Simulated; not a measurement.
# As3Ti2Cu, PBE: a self-consistent calculation at fixed positions

Program: an electronic-structure code (development build), plane waves with its own PAW datasets. The cell is a known structure type with other elements put in, then strained and with its atoms displaced. It was generated, and needn't be a real material.

## Input

Lengths are in Å, energies in eV and positions fractional. Keys for the starting density, mixing and convergence are left out.

```yaml
crystal:
  lattice:
    - [3.767444, -0.002558, -0.066556]
    - [-0.002558, 3.761483, -0.026847]
    - [-0.146628, -0.059147, 8.308187]
  atoms:
    - { symbol: As, position: [0.003711, 0.399934, 0.378713] }
    - { symbol: As, position: [0.524507, 0.02773, 0.645486] }
    - { symbol: Ti, position: [0.017559, 0.522214, 0.759937] }
    - { symbol: Ti, position: [0.508112, 0.0696, 0.307181] }
    - { symbol: As, position: [0.399686, 0.453015, 0.028649] }
    - { symbol: Cu, position: [0.964313, 0.971464, 0.060114] }
kpoints:
  mp_grid: { grid: [5, 5, 2], shift: [0.5, 0.5, 0.0] }
magnetization:
  spin_polarized: false
scf:
  occupations: { method: fermi_dirac }
  lower_state_search: "off"
hamiltonian:
  pseudopotentials: { kind: paw }
  xc: pbe
basis:
  ecutwfc: 420
```

## Result

- Free energy: -26194.1750 eV per cell, -4365.6958 eV per atom (its zero depends on the PAW datasets)
- Energy extrapolated to zero smearing: -26194.1007 eV per cell
- Valence electrons: 88
- k-points at the start of the run: 26
- Spin: not polarised

Electrons near each atom are the smooth valence density's integral over a sphere (radii in Å: As 1.40, Ti 1.40, Cu 1.40). The spheres may overlap, only waves up to 11 Å⁻¹ are summed, and the values aren't ionic charges.

| Atom | Electrons |
|---|---|
| As 1 | 14.21 |
| As 2 | 13.97 |
| Ti 3 | 10.57 |
| Ti 4 | 10.99 |
| As 5 | 14.03 |
| Cu 6 | 18.46 |

Long-wave Fourier components of the smooth valence density, as its integral over the cell times exp(-iG·r), in electrons:

| h k l | d, Å | Re | Im |
|---|---|---|---|
| 0 0 1 | 8.304 | 8.80 | -7.14 |
| 0 0 2 | 4.152 | 4.97 | -8.00 |
| 1 0 0 | 3.766 | 6.27 | -2.22 |
| 0 1 0 | 3.761 | 6.05 | -11.7 |
| 1 0 -1 | 3.476 | 7.43 | 0.46 |
| 0 1 -1 | 3.445 | 7.43 | 10.3 |
| 0 1 1 | 3.408 | -6.25 | 2.78 |
| 1 0 1 | 3.385 | 7.16 | -8.87 |
| 1 0 -2 | 2.840 | 2.30 | -11.5 |
| 0 1 -2 | 2.808 | -5.89 | 20.7 |
| 0 0 3 | 2.768 | 33.8 | -24.5 |
| 0 1 2 | 2.768 | 7.42 | -19.0 |
| 1 0 2 | 2.741 | 5.71 | 5.34 |
| 1 -1 0 | 2.663 | -6.65 | 6.36 |

This state isn't known to be the ground state.
